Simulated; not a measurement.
# CmO, PBE: a self-consistent calculation at fixed positions

Program: an electronic-structure code (development build), plane waves with its own PAW datasets. The cell matches entry 1528054 of the Crystallography Open Database, at 0.996 times its volume per atom.

## Input

Lengths are in Å, energies in eV and positions fractional. Keys for the starting density, mixing and convergence are left out.

```yaml
crystal:
  lattice:
    - [0.0, 2.541873, 2.541873]
    - [2.541873, 0.0, 2.541873]
    - [2.541873, 2.541873, 0.0]
  atoms:
    - { symbol: Cm, position: [0.0, 0.0, 0.0] }
    - { symbol: O, position: [0.5, 0.5, 0.5] }
kpoints:
  mp_grid: { grid: [6, 6, 6], shift: [0.0, 0.0, 0.0] }
magnetization:
  spin_polarized: false
scf:
  occupations: { method: fermi_dirac }
  lower_state_search: "off"
hamiltonian:
  pseudopotentials: { kind: paw }
  xc: pbe
basis:
  ecutwfc: 420
```

## Result

- Free energy: -16760.2357 eV per cell, -8380.1179 eV per atom (its zero depends on the PAW datasets)
- Energy extrapolated to zero smearing: -16759.9914 eV per cell
- Valence electrons: 24
- k-points at the start of the run: 16
- Spin: not polarised

Electrons near each atom are the smooth valence density's integral over a sphere (radii in Å: Cm 1.40, O 0.95). The spheres may overlap, only waves up to 11 Å⁻¹ are summed, and the values aren't ionic charges.

| Atom | Electrons |
|---|---|
| Cm 1 | 15.52 |
| O 2 | 5.58 |

Long-wave Fourier components of the smooth valence density, as its integral over the cell times exp(-iG·r), in electrons:

| h k l | d, Å | Re | Im |
|---|---|---|---|
| 0 0 1 | 2.935 | 5.05 | 0.00 |
| 0 1 0 | 2.935 | 5.05 | 0.00 |
| 1 0 0 | 2.935 | 5.05 | 0.00 |
| 1 1 1 | 2.935 | 5.05 | 0.00 |
| 0 1 1 | 2.542 | 11.9 | 0.00 |
| 1 0 1 | 2.542 | 11.9 | 0.00 |
| 1 1 0 | 2.542 | 11.9 | 0.00 |
| 0 1 -1 | 1.797 | 6.93 | 0.00 |
| 1 0 -1 | 1.797 | 6.93 | 0.00 |
| 1 1 2 | 1.797 | 6.93 | 0.00 |
| 1 -1 0 | 1.797 | 6.93 | 0.00 |
| 1 2 1 | 1.797 | 6.93 | 0.00 |
| 2 1 1 | 1.797 | 6.93 | 0.00 |
| 0 1 2 | 1.533 | 1.12 | 0.00 |

This state isn't known to be the ground state.
